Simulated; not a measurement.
# O2AsF2H, a composed functional: a self-consistent calculation at fixed positions

Program: an electronic-structure code (development build), plane waves with its own PAW datasets. The system is an isolated atom, molecule or cluster in a periodic box.

## Input

Lengths are in Å, energies in eV and positions fractional. Keys for the starting density, mixing and convergence are left out.

```yaml
crystal:
  lattice:
    - [11.257104, 0.0, 0.0]
    - [0.0, 10.050157, 0.0]
    - [0.0, 0.0, 10.646893]
  atoms:
    - { symbol: O, position: [0.433611125, 0.543594042, 0.634141013] }
    - { symbol: O, position: [0.506802412, 0.562582713, 0.549793227] }
    - { symbol: As, position: [0.553706417, 0.395336027, 0.495341845] }
    - { symbol: F, position: [0.346026975, 0.612417856, 0.614895844] }
    - { symbol: H, position: [0.646313824, 0.387582144, 0.609860555] }
    - { symbol: F, position: [0.653973025, 0.43936233, 0.365858987] }
kpoints:
  mp_grid: { grid: [1, 1, 1], shift: [0, 0, 0] }
magnetization:
  spin_polarized: false
scf:
  occupations: { method: fermi_dirac }
hamiltonian:
  pseudopotentials: { kind: paw }
  xc:
    exchange: pbe
    correlation: pbe
    exx: { coeff: 0.401, omega: 0.27 }
basis:
  ecutwfc: 420
```

## Result

- Free energy: -7613.6586 eV per cell, -1268.9431 eV per atom (its zero depends on the PAW datasets)
- Valence electrons: 42
- k-points at the start of the run: 1
- Spin: not polarised

Electrons near each atom are the smooth valence density's integral over a sphere (radii in Å: O 0.95, As 1.40, F 0.96, H 0.66). The spheres may overlap, only waves up to 11 Å⁻¹ are summed, and the values aren't ionic charges.

| Atom | Electrons |
|---|---|
| O 1 | 6.63 |
| O 2 | 6.19 |
| As 3 | 14.44 |
| F 4 | 7.14 |
| H 5 | 0.67 |
| F 6 | 6.72 |

Long-wave Fourier components of the smooth valence density, as the integral over the cell of the density times exp(-iG·r), in electrons:

| h k l | d, Å | Re | Im |
|---|---|---|---|
| 1 0 0 | 11.257 | -33.1 | 3.46 |
| 0 0 1 | 10.647 | -34.2 | 5.63 |
| 0 1 0 | 10.050 | -34.6 | -3.50 |
| 1 0 1 | 7.735 | 36.9 | -8.60 |
| 1 0 -1 | 7.735 | 18.5 | 1.84 |
| 1 1 0 | 7.497 | 36.7 | 0.34 |
| 1 -1 0 | 7.497 | 18.0 | -6.77 |
| 0 1 1 | 7.308 | 21.4 | -0.38 |
| 0 1 -1 | 7.308 | 34.4 | 8.45 |
| 1 1 1 | 6.130 | -33.4 | 4.78 |
| 1 1 -1 | 6.130 | -26.4 | -6.84 |
| 1 -1 1 | 6.130 | -27.6 | 9.99 |
| 1 -1 -1 | 6.130 | -3.21 | 3.98 |
| 2 0 0 | 5.629 | 14.2 | -5.47 |

This state isn't known to be the ground state.
